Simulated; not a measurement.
# Li2Ta2Br6, r2SCAN: a self-consistent calculation at fixed positions

Program: an electronic-structure code (development build), plane waves with its own PAW datasets. The cell is a known structure type with other elements put in, at an estimated volume. It was generated, and needn't be a real material.

## Input

Lengths are in Å, energies in eV and positions fractional. Keys for the starting density, mixing and convergence are left out.

```yaml
crystal:
  lattice:
    - [3.420989, 5.925321, 0.0]
    - [-3.420989, 5.925321, 0.0]
    - [-3.420989, 1.975103, 6.139965]
  atoms:
    - { symbol: Li, position: [0.275, 0.45, 0.825] }
    - { symbol: Li, position: [0.775, 0.45, 0.325] }
    - { symbol: Ta, position: [0.0, 0.0, 0.0] }
    - { symbol: Ta, position: [0.5, 0.0, 0.5] }
    - { symbol: Br, position: [0.1062, 0.179, 0.1743] }
    - { symbol: Br, position: [0.7148, 0.9319, 0.1743] }
    - { symbol: Br, position: [0.3533, 0.5405, 0.1743] }
    - { symbol: Br, position: [0.2148, 0.179, 0.6743] }
    - { symbol: Br, position: [0.8533, 0.9319, 0.6743] }
    - { symbol: Br, position: [0.6062, 0.5405, 0.6743] }
kpoints:
  mp_grid: { grid: [3, 4, 3], shift: [0.5, 0.5, 0.0] }
magnetization:
  spin_polarized: false
scf:
  occupations: { method: fermi_dirac }
  lower_state_search: "off"
hamiltonian:
  pseudopotentials: { kind: paw }
  xc: r2scan
basis:
  ecutwfc: 500
```

## Result

- Free energy: -37060.9705 eV per cell, -3706.0971 eV per atom (its zero depends on the PAW datasets)
- Energy extrapolated to zero smearing: -37060.7912 eV per cell
- Valence electrons: 74
- k-points at the start of the run: 18
- Spin: not polarised

Electrons near each atom are the smooth valence density's integral over a sphere (radii in Å: Li 1.40, Ta 1.40, Br 1.40). The spheres may overlap, only waves up to 11 Å⁻¹ are summed, and the values aren't ionic charges.

| Atom | Electrons |
|---|---|
| Li 1 | 2.39 |
| Li 2 | 2.39 |
| Ta 3 | 11.28 |
| Ta 4 | 11.28 |
| Br 5 | 6.25 |
| Br 6 | 6.25 |
| Br 7 | 6.25 |
| Br 8 | 6.25 |
| Br 9 | 6.25 |
| Br 10 | 6.25 |

Long-wave Fourier components of the smooth valence density, as its integral over the cell times exp(-iG·r), in electrons:

| h k l | d, Å | Re | Im |
|---|---|---|---|
| 0 1 0 | 4.983 | 19.2 | -3.72 |
| 1 0 -1 | 4.983 | 19.2 | -3.72 |
| 1 1 1 | 4.983 | 19.2 | 3.72 |
| 1 0 1 | 3.636 | 15.9 | -3.67 |
| 1 1 -1 | 3.636 | 15.9 | 3.67 |
| 0 1 2 | 3.636 | 15.9 | -3.67 |
| 1 2 1 | 3.421 | 8.95 | 0.00 |
| 1 -1 -1 | 3.421 | 8.95 | 0.00 |
| 2 1 0 | 3.421 | 8.95 | 0.00 |
| 0 0 2 | 3.070 | 1.09 | -11.9 |
| 1 -1 0 | 2.988 | 12.1 | 6.23 |
| 1 2 0 | 2.988 | -12.1 | 6.23 |
| 1 -1 -2 | 2.988 | -12.1 | 6.23 |
| 2 1 1 | 2.988 | -12.1 | -6.23 |

This state isn't known to be the ground state.
